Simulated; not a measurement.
# BiSb, BLYP: a self-consistent calculation at fixed positions

Program: an electronic-structure code (development build), plane waves with its own PAW datasets. The cell is a known structure type with other elements put in, at an estimated volume. It was generated, and needn't be a real material.

## Input

Lengths are in Å, energies in eV and positions fractional. Keys for the starting density, mixing and convergence are left out.

```yaml
crystal:
  lattice:
    - [3.896555, 0.0, 0.0]
    - [0.0, 3.896555, 0.0]
    - [0.0, 0.0, 3.896555]
  atoms:
    - { symbol: Bi, position: [0.0, 0.0, 0.0] }
    - { symbol: Sb, position: [0.5, 0.5, 0.5] }
kpoints:
  mp_grid: { grid: [5, 5, 5], shift: [0.0, 0.0, 0.0] }
magnetization:
  spin_polarized: false
scf:
  occupations: { method: fermi_dirac }
  lower_state_search: "off"
hamiltonian:
  pseudopotentials: { kind: paw }
  xc: blyp
basis:
  ecutwfc: 420
```

## Result

- Free energy: -18925.7712 eV per cell, -9462.8856 eV per atom (its zero depends on the PAW datasets)
- Energy extrapolated to zero smearing: -18925.7314 eV per cell
- Valence electrons: 30
- k-points at the start of the run: 10
- Spin: not polarised

Electrons near each atom are the smooth valence density's integral over a sphere (radii in Å: Bi 1.40, Sb 1.40). The spheres may overlap, only waves up to 11 Å⁻¹ are summed, and the values aren't ionic charges.

| Atom | Electrons |
|---|---|
| Bi 1 | 12.75 |
| Sb 2 | 13.01 |

Long-wave Fourier components of the smooth valence density, as its integral over the cell times exp(-iG·r), in electrons:

| h k l | d, Å | Re | Im |
|---|---|---|---|
| 0 0 1 | 3.897 | -0.73 | 0.00 |
| 0 1 0 | 3.897 | -0.73 | 0.00 |
| 1 0 0 | 3.897 | -0.73 | 0.00 |
| 0 1 1 | 2.755 | 15.4 | 0.00 |
| 0 1 -1 | 2.755 | 15.4 | 0.00 |
| 1 0 1 | 2.755 | 15.4 | 0.00 |
| 1 0 -1 | 2.755 | 15.4 | 0.00 |
| 1 1 0 | 2.755 | 15.4 | 0.00 |
| 1 -1 0 | 2.755 | 15.4 | 0.00 |
| 1 1 1 | 2.250 | -1.31 | 0.00 |
| 1 1 -1 | 2.250 | -1.31 | 0.00 |
| 1 -1 1 | 2.250 | -1.31 | 0.00 |
| 1 -1 -1 | 2.250 | -1.31 | 0.00 |
| 0 0 2 | 1.948 | 9.75 | 0.00 |

This state isn't known to be the ground state.
